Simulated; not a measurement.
# H8Na2Al2, PBE: a self-consistent calculation at fixed positions

Program: an electronic-structure code (development build), plane waves with its own PAW datasets. The cell is a known structure type with other elements put in, then strained and with its atoms displaced. It was generated, and needn't be a real material.

## Input

Lengths are in Å, energies in eV and positions fractional. Keys for the starting density, mixing and convergence are left out.

```yaml
crystal:
  lattice:
    - [3.391192, 3.110103, -0.088142]
    - [3.511621, -3.241097, 0.000266]
    - [0.088147, 0.096461, -7.171721]
  atoms:
    - { symbol: H, position: [0.169011, 0.19907, 0.747521] }
    - { symbol: H, position: [0.823907, 0.80824, 0.249273] }
    - { symbol: H, position: [0.200718, 0.173061, 0.256011] }
    - { symbol: H, position: [0.792125, 0.827722, 0.748726] }
    - { symbol: H, position: [0.693735, 0.293256, 0.572041] }
    - { symbol: H, position: [0.309225, 0.691122, 0.072896] }
    - { symbol: H, position: [0.319646, 0.707956, 0.419663] }
    - { symbol: H, position: [0.706432, 0.31249, 0.929528] }
    - { symbol: Na, position: [0.354843, 0.635763, 0.754611] }
    - { symbol: Na, position: [0.630434, 0.366177, 0.248317] }
    - { symbol: Al, position: [0.836529, 0.153592, 0.740231] }
    - { symbol: Al, position: [0.156319, 0.837287, 0.254186] }
kpoints:
  mp_grid: { grid: [4, 4, 3], shift: [0.5, 0.5, 0.5] }
magnetization:
  spin_polarized: false
scf:
  occupations: { method: cold, width: 0.1782 }
  lower_state_search: "off"
hamiltonian:
  pseudopotentials: { kind: paw }
  xc: pbe
basis:
  ecutwfc: 420
```

## Result

- Free energy: -4175.9945 eV per cell, -347.9995 eV per atom (its zero depends on the PAW datasets)
- Energy extrapolated to zero smearing: -4175.9945 eV per cell
- Valence electrons: 32
- k-points at the start of the run: 24
- Spin: not polarised

Electrons near each atom are the smooth valence density's integral over a sphere (radii in Å: H 0.66, Na 1.40, Al 1.40). The spheres may overlap, only waves up to 11 Å⁻¹ are summed, and the values aren't ionic charges.

| Atom | Electrons |
|---|---|
| H 1 | 0.72 |
| H 2 | 0.72 |
| H 3 | 0.70 |
| H 4 | 0.71 |
| H 5 | 0.73 |
| H 6 | 0.71 |
| H 7 | 0.73 |
| H 8 | 0.70 |
| Na 9 | 8.21 |
| Na 10 | 8.22 |
| Al 11 | 2.71 |
| Al 12 | 2.71 |

Long-wave Fourier components of the smooth valence density, as the integral over the cell of the density times exp(-iG·r), in electrons:

| h k l | d, Å | Re | Im |
|---|---|---|---|
| 0 0 1 | 7.168 | 0.13 | -0.07 |
| 0 1 0 | 4.762 | -8.22 | 0.08 |
| 1 0 0 | 4.583 | -8.25 | -0.34 |
| 0 1 -1 | 3.973 | 6.95 | 0.11 |
| 0 1 1 | 3.961 | -7.85 | 0.28 |
| 1 0 1 | 3.929 | 7.43 | 0.46 |
| 1 0 -1 | 3.797 | -7.75 | -0.68 |
| 0 0 2 | 3.584 | -17.2 | 0.26 |
| 1 1 0 | 3.449 | 16.5 | 0.42 |
| 1 -1 0 | 3.173 | -1.75 | 0.12 |
| 1 1 1 | 3.139 | 0.04 | -0.07 |
| 1 1 -1 | 3.077 | 0.53 | 0.11 |
| 1 -1 1 | 2.932 | -13.6 | -0.58 |
| 1 0 2 | 2.876 | 6.73 | 0.29 |

This state isn't known to be the ground state.
